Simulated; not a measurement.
# O, r2SCAN: a self-consistent calculation at fixed positions

Program: an electronic-structure code (development build), plane waves with its own PAW datasets. The system is an isolated atom, molecule or cluster in a periodic box.

## Input

Lengths are in Å, energies in eV and positions fractional. Keys for the starting density, mixing and convergence are left out.

```yaml
crystal:
  lattice:
    - [8.596881, 0.0, 0.0]
    - [0.0, 8.625116, 0.0]
    - [0.0, 0.0, 8.767562]
  atoms:
    - { symbol: O, position: [0.5, 0.5, 0.5], spin: 2.0 }
kpoints:
  mp_grid: { grid: [1, 1, 1], shift: [0.0, 0.0, 0.0] }
magnetization:
  spin_polarized: true
scf:
  occupations: { method: cold, width: 0.0358 }
hamiltonian:
  pseudopotentials: { kind: paw }
  xc: r2scan
basis:
  ecutwfc: 500
```

## Result

- Free energy: -563.1421 eV per cell, -563.1421 eV per atom (its zero depends on the PAW datasets)
- Energy extrapolated to zero smearing: -563.1421 eV per cell
- Valence electrons: 6
- k-points at the start of the run: 1
- Spin: collinear
- Total spin moment of the cell: about 2.0 μB

Electrons near each atom are the smooth valence density's integral over a sphere (radii in Å: O 0.95). The spheres may overlap, only waves up to 11 Å⁻¹ are summed, and the values aren't ionic charges. The spin moments are the program's own, from other spheres that don't overlap.

| Atom | Electrons | Spin moment, μB |
|---|---|---|
| O 1 | 5.04 | 2.00 |

Long-wave Fourier components of the smooth valence density, as its integral over the cell times exp(-iG·r), in electrons:

| h k l | d, Å | Re | Im |
|---|---|---|---|
| 0 0 1 | 8.768 | -5.69 | 0.00 |
| 0 1 0 | 8.625 | -5.75 | 0.00 |
| 1 0 0 | 8.597 | -5.75 | 0.00 |
| 0 1 1 | 6.149 | 5.46 | 0.00 |
| 0 1 -1 | 6.149 | 5.46 | 0.00 |
| 1 0 1 | 6.138 | 5.46 | 0.00 |
| 1 0 -1 | 6.138 | 5.46 | 0.00 |
| 1 1 0 | 6.089 | 5.51 | 0.00 |
| 1 -1 0 | 6.089 | 5.51 | 0.00 |
| 1 1 1 | 5.001 | -5.24 | 0.00 |
| 1 1 -1 | 5.001 | -5.24 | 0.00 |
| 1 -1 1 | 5.001 | -5.24 | 0.00 |
| 1 -1 -1 | 5.001 | -5.24 | 0.00 |
| 0 0 2 | 4.384 | 4.90 | 0.00 |

This state isn't known to be the ground state.
